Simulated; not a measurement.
# Cl6Ru2, r2SCAN with spin-orbit coupling: a self-consistent calculation at fixed positions

Program: an electronic-structure code (development build), plane waves with its own PAW datasets. The cell is strained, with displaced atoms. It was generated, and needn't be a real material.

## Input

Lengths are in Å, energies in eV and positions fractional. Keys for the starting density, mixing and convergence are left out.

```yaml
crystal:
  lattice:
    - [6.148706, 0.052528, -0.024195]
    - [-3.028862, 5.161812, 0.013691]
    - [-0.02233, 0.001698, 5.61646]
  atoms:
    - { symbol: Cl, position: [0.325103, 0.999498, 0.250857] }
    - { symbol: Cl, position: [0.317481, 0.30495, 0.772523] }
    - { symbol: Cl, position: [0.016191, 0.317822, 0.260258] }
    - { symbol: Cl, position: [0.705019, 0.006496, 0.742426] }
    - { symbol: Cl, position: [0.642896, 0.673298, 0.214032] }
    - { symbol: Cl, position: [0.003736, 0.677566, 0.710808] }
    - { symbol: Ru, position: [0.998882, 0.04946, 0.983654] }
    - { symbol: Ru, position: [0.989973, 0.943889, 0.496017] }
kpoints:
  mp_grid: { grid: [4, 4, 3], shift: [0.0, 0.0, 0.5] }
magnetization:
  noncollinear: true
  spin_orbit: true
scf:
  occupations: { method: fermi_dirac, width: 0.0344 }
hamiltonian:
  pseudopotentials: { kind: paw_fr }
  xc: r2scan
basis:
  ecutwfc: 500
```

## Result

- Free energy: -18271.0966 eV per cell, -2283.8871 eV per atom (its zero depends on the PAW datasets)
- Energy extrapolated to zero smearing: -18271.0794 eV per cell
- Valence electrons: 74
- k-points at the start of the run: 26
- Spin: spinor wavefunctions, with every site's spin moment under 0.01 μB

Electrons near each atom are the smooth valence density's integral over a sphere (radii in Å: Cl 1.28, Ru 1.40). The spheres may overlap, only waves up to 11 Å⁻¹ are summed, and the values aren't ionic charges.

| Atom | Electrons |
|---|---|
| Cl 1 | 6.21 |
| Cl 2 | 6.33 |
| Cl 3 | 6.31 |
| Cl 4 | 6.36 |
| Cl 5 | 6.17 |
| Cl 6 | 6.47 |
| Ru 7 | 15.45 |
| Ru 8 | 15.35 |

Long-wave Fourier components of the smooth valence density, as the integral over the cell of the density times exp(-iG·r), in electrons:

| h k l | d, Å | Re | Im |
|---|---|---|---|
| 0 0 1 | 5.616 | -0.03 | 0.85 |
| 1 0 0 | 5.330 | 27.7 | -0.11 |
| 1 -1 0 | 5.249 | 27.5 | 1.60 |
| 0 1 0 | 5.188 | 26.7 | -0.04 |
| 1 0 -1 | 3.879 | -1.07 | -3.13 |
| 1 0 1 | 3.853 | -3.41 | 2.02 |
| 1 -1 -1 | 3.849 | 1.60 | 6.45 |
| 1 -1 1 | 3.821 | 2.72 | 8.52 |
| 0 1 1 | 3.812 | 0.54 | -6.51 |
| 0 1 -1 | 3.809 | -0.96 | -9.12 |
| 2 -1 0 | 3.074 | 6.88 | 1.40 |
| 1 1 0 | 3.037 | 8.53 | 0.57 |
| 1 -2 0 | 2.992 | 6.05 | 0.55 |
| 0 0 2 | 2.808 | -0.27 | 0.45 |

A later search on this cell and these settings reached a state 3.6 meV per atom lower, so the state above isn't the ground state.
